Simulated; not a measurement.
# Ca2O10RbV3, PBE: a self-consistent calculation at fixed positions

Program: an electronic-structure code (development build), plane waves with its own PAW datasets. The cell is a known structure type with other elements put in, then strained and with its atoms displaced. It was generated, and needn't be a real material.

## Input

Lengths are in Å, energies in eV and positions fractional. Keys for the starting density, mixing and convergence are left out.

```yaml
crystal:
  lattice:
    - [3.774861, 0.052574, -0.000946]
    - [0.052574, 3.770761, -0.013901]
    - [-0.003688, -0.054216, 15.065759]
  atoms:
    - { symbol: Ca, position: [0.521563, 0.507352, 0.146403] }
    - { symbol: Ca, position: [0.536261, 0.504303, 0.855434] }
    - { symbol: O, position: [0.028279, 0.025804, 0.408638] }
    - { symbol: O, position: [0.9727, 0.982059, 0.607349] }
    - { symbol: O, position: [0.993666, 0.540836, 0.265294] }
    - { symbol: O, position: [0.515102, 0.968174, 0.264465] }
    - { symbol: O, position: [0.005095, 0.476999, 0.743654] }
    - { symbol: O, position: [0.468093, 0.990913, 0.742569] }
    - { symbol: O, position: [0.994727, 0.508683, 0.998458] }
    - { symbol: O, position: [0.522507, 0.974005, 0.008979] }
    - { symbol: O, position: [0.011515, 0.989311, 0.112199] }
    - { symbol: O, position: [0.978164, 0.994216, 0.880391] }
    - { symbol: Rb, position: [0.524536, 0.492155, 0.498674] }
    - { symbol: V, position: [0.001099, 0.984049, 0.997248] }
    - { symbol: V, position: [0.965769, 0.026474, 0.284744] }
    - { symbol: V, position: [0.017003, 0.009345, 0.720251] }
kpoints:
  mp_grid: { grid: [5, 5, 2], shift: [0.0, 0.0, 0.0] }
magnetization:
  spin_polarized: false
scf:
  occupations: { method: fermi_dirac }
  lower_state_search: "off"
hamiltonian:
  pseudopotentials: { kind: paw }
  xc: pbe
basis:
  ecutwfc: 420
```

## Result

- Free energy: -21326.1317 eV per cell, -1332.8832 eV per atom (its zero depends on the PAW datasets)
- Energy extrapolated to zero smearing: -21326.1169 eV per cell
- Valence electrons: 128
- k-points at the start of the run: 26
- Spin: not polarised

Electrons near each atom are the smooth valence density's integral over a sphere (radii in Å: Ca 1.40, O 0.95, Rb 1.40, V 1.40). The spheres may overlap, only waves up to 11 Å⁻¹ are summed, and the values aren't ionic charges.

| Atom | Electrons |
|---|---|
| Ca 1 | 8.36 |
| Ca 2 | 8.40 |
| O 3 | 5.49 |
| O 4 | 5.60 |
| O 5 | 5.69 |
| O 6 | 5.70 |
| O 7 | 5.71 |
| O 8 | 5.73 |
| O 9 | 5.73 |
| O 10 | 5.73 |
| O 11 | 5.72 |
| O 12 | 5.72 |
| Rb 13 | 7.46 |
| V 14 | 14.53 |
| V 15 | 13.33 |
| V 16 | 13.90 |

Long-wave Fourier components of the smooth valence density, as its integral over the cell times exp(-iG·r), in electrons:

| h k l | d, Å | Re | Im |
|---|---|---|---|
| 0 0 1 | 15.066 | 20.2 | 0.63 |
| 0 0 2 | 7.533 | -12.9 | 1.58 |
| 0 0 3 | 5.022 | 14.3 | -2.04 |
| 1 0 0 | 3.774 | 29.7 | 4.86 |
| 0 1 0 | 3.770 | 29.4 | 2.30 |
| 0 0 4 | 3.766 | 27.4 | -1.88 |
| 0 1 -1 | 3.663 | 0.97 | 2.78 |
| 1 0 -1 | 3.661 | -0.16 | 0.00 |
| 1 0 1 | 3.660 | 5.07 | 3.02 |
| 0 1 1 | 3.651 | 3.34 | 4.07 |
| 0 1 -2 | 3.381 | -6.50 | 1.94 |
| 1 0 -2 | 3.374 | -3.44 | -0.75 |
| 1 0 2 | 3.374 | -5.99 | 1.61 |
| 0 1 2 | 3.361 | -3.38 | 1.15 |

This state isn't known to be the ground state.
